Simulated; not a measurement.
# Mg8Ca4, PBE: a self-consistent calculation at fixed positions

Program: an electronic-structure code (development build), plane waves with its own PAW datasets. The cell is strained, with displaced atoms. It was generated, and needn't be a real material.

## Input

Lengths are in Å, energies in eV and positions fractional. Keys for the starting density, mixing and convergence are left out.

```yaml
crystal:
  lattice:
    - [3.071327, 5.335799, 0.011782]
    - [-3.095246, 5.349608, -0.019949]
    - [0.051475, -0.00765, 9.936728]
  atoms:
    - { symbol: Mg, position: [0.98478, 0.027672, 0.99434] }
    - { symbol: Mg, position: [0.042952, 0.994732, 0.486751] }
    - { symbol: Mg, position: [0.847784, 0.850494, 0.229595] }
    - { symbol: Mg, position: [0.165527, 0.69811, 0.766778] }
    - { symbol: Mg, position: [0.340808, 0.832876, 0.240474] }
    - { symbol: Mg, position: [0.172031, 0.153345, 0.760958] }
    - { symbol: Mg, position: [0.816782, 0.327261, 0.24931] }
    - { symbol: Mg, position: [0.71645, 0.192885, 0.762489] }
    - { symbol: Ca, position: [0.255192, 0.382849, 0.056878] }
    - { symbol: Ca, position: [0.678668, 0.65998, 0.544861] }
    - { symbol: Ca, position: [0.319906, 0.333678, 0.430767] }
    - { symbol: Ca, position: [0.636272, 0.681015, 0.928436] }
kpoints:
  mp_grid: { grid: [4, 4, 2], shift: [0.5, 0.0, 0.0] }
magnetization:
  spin_polarized: false
scf:
  occupations: { method: methfessel_paxton, width: 0.0149 }
  lower_state_search: "off"
hamiltonian:
  pseudopotentials: { kind: paw }
  xc: pbe
basis:
  ecutwfc: 420
```

## Result

- Free energy: -22658.0539 eV per cell, -1888.1712 eV per atom (its zero depends on the PAW datasets)
- Energy extrapolated to zero smearing: -22658.0538 eV per cell
- Valence electrons: 120
- k-points at the start of the run: 16
- Spin: not polarised

Electrons near each atom are the smooth valence density's integral over a sphere (radii in Å: Mg 1.40, Ca 1.40). The spheres may overlap, only waves up to 11 Å⁻¹ are summed, and the values aren't ionic charges.

| Atom | Electrons |
|---|---|
| Mg 1 | 9.02 |
| Mg 2 | 8.91 |
| Mg 3 | 8.93 |
| Mg 4 | 8.93 |
| Mg 5 | 8.93 |
| Mg 6 | 8.95 |
| Mg 7 | 8.93 |
| Mg 8 | 8.95 |
| Ca 9 | 8.40 |
| Ca 10 | 8.36 |
| Ca 11 | 8.36 |
| Ca 12 | 8.40 |

Long-wave Fourier components of the smooth valence density, as its integral over the cell times exp(-iG·r), in electrons:

| h k l | d, Å | Re | Im |
|---|---|---|---|
| 0 0 1 | 9.936 | 4.03 | -1.02 |
| 0 1 0 | 5.351 | 10.5 | 0.33 |
| 1 1 0 | 5.343 | 15.8 | -6.97 |
| 1 0 0 | 5.330 | 15.4 | -2.41 |
| 0 0 2 | 4.968 | -11.7 | 5.86 |
| 0 1 -1 | 4.731 | -4.02 | -0.02 |
| 1 0 1 | 4.713 | 6.45 | 1.43 |
| 1 1 -1 | 4.708 | 1.75 | -0.88 |
| 1 1 1 | 4.703 | 1.03 | 5.13 |
| 0 1 1 | 4.692 | 4.59 | 1.01 |
| 1 0 -1 | 4.681 | -1.25 | -0.09 |
| 0 1 -2 | 3.659 | -6.91 | -0.43 |
| 1 0 2 | 3.649 | 0.84 | -4.47 |
| 1 1 -2 | 3.641 | -10.0 | -4.00 |

This state isn't known to be the ground state.
